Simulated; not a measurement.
# Se2Ni3, r2SCAN: a self-consistent calculation at fixed positions

Program: an electronic-structure code (development build), plane waves with its own PAW datasets. The cell matches entry 1537620 of the Crystallography Open Database, at 1.013 times its volume per atom.

## Input

Lengths are in Å, energies in eV and positions fractional. Keys for the starting density, mixing and convergence are left out.

```yaml
crystal:
  lattice:
    - [4.25826363, 0.0, 0.0]
    - [-0.04830719, 4.25799247, 0.0]
    - [-0.04830719, -0.04885956, 4.25771126]
  atoms:
    - { symbol: Se, position: [0.25, 0.25, 0.25] }
    - { symbol: Se, position: [0.75, 0.75, 0.75] }
    - { symbol: Ni, position: [0.5, 0.25, 0.75] }
    - { symbol: Ni, position: [0.75, 0.5, 0.25] }
    - { symbol: Ni, position: [0.25, 0.75, 0.5] }
kpoints:
  mp_grid: { grid: [4, 4, 4], shift: [0.5, 0.5, 0.5] }
magnetization:
  spin_polarized: false
scf:
  occupations: { method: fermi_dirac, width: 0.0491 }
  lower_state_search: "off"
hamiltonian:
  pseudopotentials: { kind: paw }
  xc: r2scan
basis:
  ecutwfc: 500
```

## Result

- Free energy: -28493.5270 eV per cell, -5698.7054 eV per atom (its zero depends on the PAW datasets)
- Energy extrapolated to zero smearing: -28493.5206 eV per cell
- Valence electrons: 86
- k-points at the start of the run: 10
- Spin: not polarised

Electrons near each atom are the smooth valence density's integral over a sphere (radii in Å: Se 1.40, Ni 1.38). The spheres may overlap, only waves up to 11 Å⁻¹ are summed, and the values aren't ionic charges.

| Atom | Electrons |
|---|---|
| Se 1 | 15.42 |
| Se 2 | 15.42 |
| Ni 3 | 17.94 |
| Ni 4 | 17.94 |
| Ni 5 | 17.94 |

Long-wave Fourier components of the smooth valence density, as its integral over the cell times exp(-iG·r), in electrons:

| h k l | d, Å | Re | Im |
|---|---|---|---|
| 0 0 1 | 4.258 | -15.5 | 0.00 |
| 0 1 0 | 4.258 | -15.5 | 0.00 |
| 1 0 0 | 4.258 | -15.5 | 0.00 |
| 0 1 -1 | 3.028 | 8.12 | -27.4 |
| 1 0 -1 | 3.028 | 8.12 | 27.4 |
| 1 -1 0 | 3.028 | 8.12 | -27.4 |
| 0 1 1 | 2.994 | -8.02 | 0.00 |
| 1 0 1 | 2.994 | -8.02 | 0.00 |
| 1 1 0 | 2.994 | -8.02 | 0.00 |
| 1 1 -1 | 2.468 | 12.2 | 0.00 |
| 1 -1 1 | 2.468 | 12.2 | 0.00 |
| 1 -1 -1 | 2.468 | 12.2 | 0.00 |
| 1 1 1 | 2.430 | -36.4 | 0.00 |
| 0 0 2 | 2.129 | -27.6 | 0.00 |

This state isn't known to be the ground state.
